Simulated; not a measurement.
# K2Eu2S2, r2SCAN with spin-orbit coupling: a self-consistent calculation at fixed positions

Program: an electronic-structure code (development build), plane waves with its own PAW datasets. The cell is a known structure type with other elements put in, at an estimated volume. It was generated, and needn't be a real material.

## Input

Lengths are in Å, energies in eV and positions fractional. Keys for the starting density, mixing and convergence are left out.

```yaml
crystal:
  lattice:
    - [2.904328, 5.03044, 0.0]
    - [-2.904328, 5.03044, 0.0]
    - [0.0, 0.0, 9.539643]
  atoms:
    - { symbol: K, position: [0.0, 0.0, 0.0] }
    - { symbol: K, position: [0.0, 0.0, 0.5] }
    - { symbol: Eu, position: [0.6667, 0.6666, 0.25], spin: 7, spin_axis: [0.0, 0.0, 1.0] }
    - { symbol: Eu, position: [0.3334, 0.3333, 0.75], spin: -7, spin_axis: [0.0, 0.0, 1.0] }
    - { symbol: S, position: [0.3333, 0.3334, 0.25] }
    - { symbol: S, position: [0.6666, 0.6667, 0.75] }
kpoints:
  mp_grid: { grid: [4, 4, 2], shift: [0.0, 0.0, 0.5] }
magnetization:
  noncollinear: true
  spin_orbit: true
scf:
  occupations: { method: fermi_dirac }
hamiltonian:
  pseudopotentials: { kind: paw_fr }
  xc: r2scan
total_charge: 1
basis:
  ecutwfc: 500
```

## Result

- Free energy: -22428.1792 eV per cell, -3738.0299 eV per atom (its zero depends on the PAW datasets)
- Energy extrapolated to zero smearing: -22428.1533 eV per cell
- Valence electrons: 63
- k-points at the start of the run: 10
- Spin: spinor wavefunctions
- Total spin moment of the cell: about (0.0, 0.0, 0.0) μB

Electrons near each atom are the smooth valence density's integral over a sphere (radii in Å: K 1.40, Eu 1.40, S 1.32). The spheres may overlap, only waves up to 11 Å⁻¹ are summed, and the values aren't ionic charges. The spin moments are the program's own, under a smooth weight round each atom that overlaps its neighbours', so an atom can show some of a neighbour's spin and they needn't add up to the total.

| Atom | Electrons | Spin moment (x, y, z), μB |
|---|---|---|
| K 1 | 7.77 | 0.00, 0.00, 0.00 |
| K 2 | 7.77 | 0.00, 0.00, 0.00 |
| Eu 3 | 14.67 | 0.00, 0.00, 6.59 |
| Eu 4 | 14.67 | 0.00, 0.00, -6.59 |
| S 5 | 5.06 | 0.00, 0.00, -0.05 |
| S 6 | 5.06 | 0.00, 0.00, 0.05 |

Long-wave Fourier components of the smooth valence density, as its integral over the cell times exp(-iG·r), in electrons:

| h k l | d, Å | Re | Im |
|---|---|---|---|
| 0 1 0 | 5.030 | -4.29 | 0.00 |
| 1 0 0 | 5.030 | -4.29 | 0.00 |
| 1 1 0 | 5.030 | -4.28 | 0.00 |
| 0 0 2 | 4.770 | -21.5 | 0.00 |
| 0 1 1 | 4.450 | 14.1 | 0.01 |
| 0 1 -1 | 4.450 | -14.1 | -0.01 |
| 1 0 1 | 4.450 | 14.1 | -0.01 |
| 1 0 -1 | 4.450 | -14.1 | 0.01 |
| 1 1 1 | 4.450 | -14.1 | 0.00 |
| 1 1 -1 | 4.450 | 14.1 | 0.00 |
| 0 1 2 | 3.461 | 25.5 | 0.00 |
| 0 1 -2 | 3.461 | 25.5 | 0.00 |
| 1 0 2 | 3.461 | 25.5 | 0.00 |
| 1 0 -2 | 3.461 | 25.5 | 0.00 |

This state isn't known to be the ground state.
